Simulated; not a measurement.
# SeKRb2F6, r2SCAN: a self-consistent calculation at fixed positions

Program: an electronic-structure code (development build), plane waves with its own PAW datasets. The cell is a known structure type with other elements put in, then strained and with its atoms displaced. It was generated, and needn't be a real material.

## Input

Lengths are in Å, energies in eV and positions fractional. Keys for the starting density, mixing and convergence are left out.

```yaml
crystal:
  lattice:
    - [-0.008396, 4.433056, 4.43481]
    - [4.435161, -0.002406, 4.42882]
    - [4.430942, 4.422848, 0.001812]
  atoms:
    - { symbol: Se, position: [0.997367, 0.998994, 0.998316] }
    - { symbol: K, position: [0.506566, 0.497676, 0.496046] }
    - { symbol: Rb, position: [0.255166, 0.253055, 0.253103] }
    - { symbol: Rb, position: [0.743531, 0.758962, 0.754997] }
    - { symbol: F, position: [0.771323, 0.232501, 0.218808] }
    - { symbol: F, position: [0.230895, 0.764901, 0.227328] }
    - { symbol: F, position: [0.225035, 0.772888, 0.773345] }
    - { symbol: F, position: [0.770502, 0.226417, 0.780268] }
    - { symbol: F, position: [0.227186, 0.217022, 0.770969] }
    - { symbol: F, position: [0.768674, 0.782853, 0.229206] }
kpoints:
  mp_grid: { grid: [4, 4, 4], shift: [0.0, 0.0, 0.5] }
magnetization:
  spin_polarized: false
scf:
  occupations: { method: gaussian, width: 0.1008 }
  lower_state_search: "off"
hamiltonian:
  pseudopotentials: { kind: paw }
  xc: r2scan
basis:
  ecutwfc: 500
```

## Result

- Free energy: -18439.3572 eV per cell, -1843.9357 eV per atom (its zero depends on the PAW datasets)
- Energy extrapolated to zero smearing: -18439.3371 eV per cell
- Valence electrons: 85
- k-points at the start of the run: 32
- Spin: not polarised

Electrons near each atom are the smooth valence density's integral over a sphere (radii in Å: Se 1.40, K 1.40, Rb 1.40, F 0.96). The spheres may overlap, only waves up to 11 Å⁻¹ are summed, and the values aren't ionic charges.

| Atom | Electrons |
|---|---|
| Se 1 | 15.31 |
| K 2 | 8.00 |
| Rb 3 | 7.44 |
| Rb 4 | 7.44 |
| F 5 | 6.73 |
| F 6 | 6.72 |
| F 7 | 6.73 |
| F 8 | 6.73 |
| F 9 | 6.72 |
| F 10 | 6.73 |

Long-wave Fourier components of the smooth valence density, as its integral over the cell times exp(-iG·r), in electrons:

| h k l | d, Å | Re | Im |
|---|---|---|---|
| 1 0 0 | 5.128 | 11.1 | 0.51 |
| 0 1 0 | 5.118 | 12.5 | 0.01 |
| 1 1 1 | 5.115 | 13.3 | 0.48 |
| 0 0 1 | 5.112 | 12.5 | -0.06 |
| 0 1 1 | 4.437 | 20.6 | 1.18 |
| 1 1 0 | 4.431 | 20.9 | 0.58 |
| 1 0 1 | 4.429 | 20.6 | 1.45 |
| 1 -1 0 | 3.139 | 14.4 | 0.35 |
| 1 0 -1 | 3.137 | 14.7 | 0.19 |
| 2 1 1 | 3.135 | 14.8 | -0.06 |
| 1 2 1 | 3.134 | 15.0 | -0.22 |
| 1 1 2 | 3.130 | 14.7 | -0.23 |
| 0 1 -1 | 3.130 | 14.8 | -1.23 |
| 1 -1 -1 | 2.678 | 2.79 | 0.36 |

This state isn't known to be the ground state.
